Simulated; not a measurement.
# Ce2Co2AlC, a composed functional: a self-consistent calculation at fixed positions

Program: an electronic-structure code (development build), plane waves with its own PAW datasets. The cell is a known structure type with other elements put in, then strained and with its atoms displaced. It was generated, and needn't be a real material.

## Input

Lengths are in Å, energies in eV and positions fractional. Keys for the starting density, mixing and convergence are left out.

```yaml
crystal:
  lattice:
    - [-2.061048, 3.085402, 4.544451]
    - [4.283481, 0.083114, 0.017877]
    - [2.184142, 3.243294, -4.596157]
  atoms:
    - { symbol: Ce, position: [0.164224, 0.683567, 0.771282] }
    - { symbol: Ce, position: [0.834045, 0.333787, 0.221244] }
    - { symbol: Co, position: [0.335121, 0.018642, 0.320094] }
    - { symbol: Co, position: [0.635757, 0.901778, 0.717795] }
    - { symbol: Al, position: [0.49946, 0.524005, 0.501858] }
    - { symbol: C, position: [0.999338, 0.003179, 0.977482] }
kpoints:
  mp_grid: { grid: [4, 5, 4], shift: [0.0, 0.0, 0.0] }
magnetization:
  spin_polarized: false
scf:
  occupations: { method: fermi_dirac }
  lower_state_search: "off"
hamiltonian:
  pseudopotentials: { kind: paw }
  xc:
    exchange: { pbe: { weight: 1.0, kappa: 0.913, mu: 0.1125 } }
    correlation: pbe
basis:
  ecutwfc: 420
```

## Result

- Free energy: -23857.8503 eV per cell, -3976.3084 eV per atom (its zero depends on the PAW datasets)
- Energy extrapolated to zero smearing: -23857.6028 eV per cell
- Valence electrons: 65
- k-points at the start of the run: 42
- Spin: not polarised

Electrons near each atom are the smooth valence density's integral over a sphere (radii in Å: Ce 1.40, Co 1.39, Al 1.40, C 1.06). The spheres may overlap, only waves up to 11 Å⁻¹ are summed, and the values aren't ionic charges.

| Atom | Electrons |
|---|---|
| Ce 1 | 9.30 |
| Ce 2 | 9.22 |
| Co 3 | 16.78 |
| Co 4 | 16.93 |
| Al 5 | 2.37 |
| C 6 | 3.44 |

Long-wave Fourier components of the smooth valence density, as its integral over the cell times exp(-iG·r), in electrons:

| h k l | d, Å | Re | Im |
|---|---|---|---|
| 0 0 1 | 5.245 | -5.38 | 1.75 |
| 1 0 0 | 5.164 | -7.74 | -1.61 |
| 1 0 -1 | 4.579 | 20.7 | 5.73 |
| 0 1 0 | 3.891 | 21.4 | 7.06 |
| 1 -1 -1 | 3.865 | 27.1 | -1.76 |
| 0 1 1 | 3.611 | -25.0 | -1.79 |
| 1 -1 0 | 3.483 | -14.6 | 0.66 |
| 1 0 1 | 3.162 | -2.69 | 1.04 |
| 1 -1 -2 | 2.838 | 0.91 | -1.12 |
| 1 1 0 | 2.833 | -12.4 | -7.25 |
| 0 1 -1 | 2.794 | 9.84 | -0.51 |
| 1 0 -2 | 2.767 | -4.65 | -0.49 |
| 2 -1 -1 | 2.750 | -4.83 | -0.59 |
| 2 0 -1 | 2.731 | -23.7 | -5.92 |

This state isn't known to be the ground state.
